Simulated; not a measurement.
# Cm2As2, r2SCAN: a self-consistent calculation at fixed positions

Program: an electronic-structure code (development build), plane waves with its own PAW datasets. The cell is a known structure type with other elements put in, at an estimated volume. It was generated, and needn't be a real material.

## Input

Lengths are in Å, energies in eV and positions fractional. Keys for the starting density, mixing and convergence are left out.

```yaml
crystal:
  lattice:
    - [2.97669023, 2.97669023, 0.0]
    - [-2.97669023, 2.97669023, 0.0]
    - [0.0, 0.0, 5.95338046]
  atoms:
    - { symbol: Cm, position: [0.0, 0.0, 0.0], spin: 7.0 }
    - { symbol: Cm, position: [0.5, 0.5, 0.5], spin: 7.0 }
    - { symbol: As, position: [0.0, 0.0, 0.5] }
    - { symbol: As, position: [0.5, 0.5, 0.0] }
kpoints:
  mp_grid: { grid: [4, 4, 3], shift: [0.0, 0.0, 0.0] }
magnetization:
  spin_polarized: true
scf:
  occupations: { method: gaussian, width: 0.0502 }
hamiltonian:
  pseudopotentials: { kind: paw }
  xc: r2scan
basis:
  ecutwfc: 500
```

## Result

- Free energy: -42134.3859 eV per cell, -10533.5965 eV per atom (its zero depends on the PAW datasets)
- Energy extrapolated to zero smearing: -42134.3853 eV per cell
- Valence electrons: 66
- k-points at the start of the run: 12
- Spin: collinear
- Total spin moment of the cell: about 14.0 μB

Electrons near each atom are the smooth valence density's integral over a sphere (radii in Å: Cm 1.40, As 1.40). The spheres may overlap, only waves up to 11 Å⁻¹ are summed, and the values aren't ionic charges. The spin moments are the program's own, from other spheres that don't overlap.

| Atom | Electrons | Spin moment, μB |
|---|---|---|
| Cm 1 | 15.28 | 6.81 |
| Cm 2 | 15.28 | 6.81 |
| As 3 | 14.31 | -0.12 |
| As 4 | 14.31 | -0.12 |

Long-wave Fourier components of the smooth valence density, as its integral over the cell times exp(-iG·r), in electrons:

| h k l | d, Å | Re | Im |
|---|---|---|---|
| 0 1 1 | 3.437 | -0.49 | 0.00 |
| 0 1 -1 | 3.437 | -0.49 | 0.00 |
| 1 0 1 | 3.437 | -0.49 | 0.00 |
| 1 0 -1 | 3.437 | -0.49 | 0.00 |
| 0 0 2 | 2.977 | 39.1 | 0.00 |
| 1 1 0 | 2.977 | 39.1 | 0.00 |
| 1 -1 0 | 2.977 | 39.1 | 0.00 |
| 0 2 0 | 2.105 | 26.9 | 0.00 |
| 1 1 2 | 2.105 | 27.0 | 0.00 |
| 1 1 -2 | 2.105 | 27.0 | 0.00 |
| 1 -1 2 | 2.105 | 27.0 | 0.00 |
| 1 -1 -2 | 2.105 | 27.0 | 0.00 |
| 2 0 0 | 2.105 | 26.9 | 0.00 |
| 1 2 1 | 1.795 | -3.67 | 0.00 |

This state isn't known to be the ground state. An open f shell has many self-consistent states, and a run often ends in a higher one.
